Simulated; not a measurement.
# NaCoZr2F11, PBE: a self-consistent calculation at fixed positions

Program: an electronic-structure code (development build), plane waves with its own PAW datasets. The cell is strained, with displaced atoms. It was generated, and needn't be a real material.

## Input

Lengths are in Å, energies in eV and positions fractional. Keys for the starting density, mixing and convergence are left out.

```yaml
crystal:
  lattice:
    - [4.545502, 3.411353, 0.040663]
    - [4.618839, -3.51027, 0.058987]
    - [3.38966, -0.018464, -6.834686]
  atoms:
    - { symbol: Na, position: [0.000454, 0.97689, 0.99987] }
    - { symbol: Co, position: [0.968224, 0.996641, 0.514414], spin: 3.0 }
    - { symbol: Zr, position: [0.506272, 0.486194, 0.805567] }
    - { symbol: Zr, position: [0.48332, 0.506588, 0.225529] }
    - { symbol: F, position: [0.534021, 0.493319, 0.496055] }
    - { symbol: F, position: [0.339846, 0.676647, 0.01266] }
    - { symbol: F, position: [0.647942, 0.34492, 0.027225] }
    - { symbol: F, position: [0.258502, 0.257952, 0.356371] }
    - { symbol: F, position: [0.799331, 0.733641, 0.629573] }
    - { symbol: F, position: [0.252547, 0.269933, 0.888131] }
    - { symbol: F, position: [0.697204, 0.728331, 0.109072] }
    - { symbol: F, position: [0.230148, 0.818734, 0.680506] }
    - { symbol: F, position: [0.167289, 0.777663, 0.317004] }
    - { symbol: F, position: [0.79024, 0.196693, 0.345915] }
    - { symbol: F, position: [0.807114, 0.226378, 0.697463] }
kpoints:
  mp_grid: { grid: [4, 4, 3], shift: [0.5, 0.5, 0.5] }
magnetization:
  spin_polarized: true
scf:
  occupations: { method: fermi_dirac }
hamiltonian:
  pseudopotentials: { kind: paw }
  xc: pbe
basis:
  ecutwfc: 420
```

## Result

- Free energy: -23886.5348 eV per cell, -1592.4357 eV per atom (its zero depends on the PAW datasets)
- Energy extrapolated to zero smearing: -23886.5181 eV per cell
- Valence electrons: 127
- k-points at the start of the run: 24
- Spin: collinear
- Total spin moment of the cell: about 3.0 μB

Electrons near each atom are the smooth valence density's integral over a sphere (radii in Å: Na 1.40, Co 1.39, Zr 1.40, F 0.96). The spheres may overlap, only waves up to 11 Å⁻¹ are summed, and the values aren't ionic charges. The spin moments are the program's own, from other spheres that don't overlap.

| Atom | Electrons | Spin moment, μB |
|---|---|---|
| Na 1 | 8.29 | 0.00 |
| Co 2 | 16.85 | 2.40 |
| Zr 3 | 10.26 | 0.01 |
| Zr 4 | 11.16 | 0.01 |
| F 5 | 6.73 | 0.00 |
| F 6 | 6.86 | 0.00 |
| F 7 | 6.89 | 0.00 |
| F 8 | 6.74 | 0.02 |
| F 9 | 6.74 | 0.06 |
| F 10 | 6.72 | 0.00 |
| F 11 | 6.83 | 0.00 |
| F 12 | 6.69 | 0.03 |
| F 13 | 6.72 | 0.03 |
| F 14 | 6.76 | 0.07 |
| F 15 | 6.72 | 0.03 |

Long-wave Fourier components of the smooth valence density, as its integral over the cell times exp(-iG·r), in electrons:

| h k l | d, Å | Re | Im |
|---|---|---|---|
| 0 0 1 | 6.871 | -6.30 | -0.49 |
| 0 1 0 | 5.360 | -3.85 | 0.98 |
| 1 0 0 | 5.248 | -1.47 | 3.00 |
| 0 1 1 | 4.946 | -14.3 | 4.71 |
| 1 0 1 | 4.882 | -20.1 | -1.20 |
| 1 1 1 | 4.506 | -5.53 | -4.19 |
| 1 1 0 | 4.127 | 54.7 | 2.96 |
| 0 1 -1 | 3.750 | -13.7 | -1.55 |
| 1 0 -1 | 3.700 | -14.0 | -9.25 |
| 1 1 2 | 3.489 | 4.44 | 0.43 |
| 1 -1 0 | 3.460 | 37.1 | -1.90 |
| 0 0 2 | 3.436 | 11.6 | -1.03 |
| 0 1 2 | 3.346 | 39.3 | -0.41 |
| 1 0 2 | 3.334 | 33.9 | 4.01 |

This state isn't known to be the ground state.
